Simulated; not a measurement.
# RbNa6, r2SCAN: a self-consistent calculation at fixed positions

Program: an electronic-structure code (development build), plane waves with its own PAW datasets. The system is an isolated atom, molecule or cluster in a periodic box.

## Input

Lengths are in Å, energies in eV and positions fractional. Keys for the starting density, mixing and convergence are left out.

```yaml
crystal:
  lattice:
    - [17.382978, 0.0, 0.0]
    - [0.0, 15.462591, 0.0]
    - [0.0, 0.0, 16.554025]
  atoms:
    - { symbol: Rb, position: [0.498600771, 0.498450026, 0.498842884] }
    - { symbol: Na, position: [0.646047593, 0.385764285, 0.528130548] }
    - { symbol: Na, position: [0.656853081, 0.58927682, 0.573700507] }
    - { symbol: Na, position: [0.354523606, 0.614235715, 0.458671031] }
    - { symbol: Na, position: [0.343146919, 0.39357268, 0.39752776] }
    - { symbol: Na, position: [0.355242822, 0.504159517, 0.639669783] }
    - { symbol: Na, position: [0.645922082, 0.501323121, 0.360330217] }
kpoints:
  mp_grid: { grid: [1, 1, 1], shift: [0.0, 0.0, 0.0] }
magnetization:
  spin_polarized: false
scf:
  occupations: { method: fermi_dirac, width: 0.0297 }
  lower_state_search: "off"
hamiltonian:
  pseudopotentials: { kind: paw }
  xc: r2scan
basis:
  ecutwfc: 500
```

## Result

- Free energy: -12203.9184 eV per cell, -1743.4169 eV per atom (its zero depends on the PAW datasets)
- Energy extrapolated to zero smearing: -12203.8975 eV per cell
- Valence electrons: 63
- k-points at the start of the run: 1
- Spin: not polarised

Electrons near each atom are the smooth valence density's integral over a sphere (radii in Å: Rb 1.40, Na 1.40). The spheres may overlap, only waves up to 11 Å⁻¹ are summed, and the values aren't ionic charges.

| Atom | Electrons |
|---|---|
| Rb 1 | 7.48 |
| Na 2 | 8.22 |
| Na 3 | 8.20 |
| Na 4 | 8.20 |
| Na 5 | 8.18 |
| Na 6 | 8.18 |
| Na 7 | 8.19 |

Long-wave Fourier components of the smooth valence density, as its integral over the cell times exp(-iG·r), in electrons:

| h k l | d, Å | Re | Im |
|---|---|---|---|
| 1 0 0 | 17.383 | -40.3 | -0.02 |
| 0 0 1 | 16.554 | -52.2 | -2.13 |
| 0 1 0 | 15.463 | -54.0 | -0.56 |
| 1 0 1 | 11.988 | 33.8 | 0.42 |
| 1 0 -1 | 11.988 | 33.7 | -1.98 |
| 1 1 0 | 11.553 | 35.8 | -0.12 |
| 1 -1 0 | 11.553 | 34.0 | -0.73 |
| 0 1 1 | 11.300 | 41.3 | 1.58 |
| 0 1 -1 | 11.300 | 47.2 | -1.24 |
| 1 1 1 | 9.474 | -31.4 | 0.91 |
| 1 1 -1 | 9.474 | -30.4 | 0.86 |
| 1 -1 1 | 9.474 | -30.8 | -0.52 |
| 1 -1 -1 | 9.474 | -23.6 | 2.68 |
| 2 0 0 | 8.691 | -6.98 | 0.19 |

This state isn't known to be the ground state.
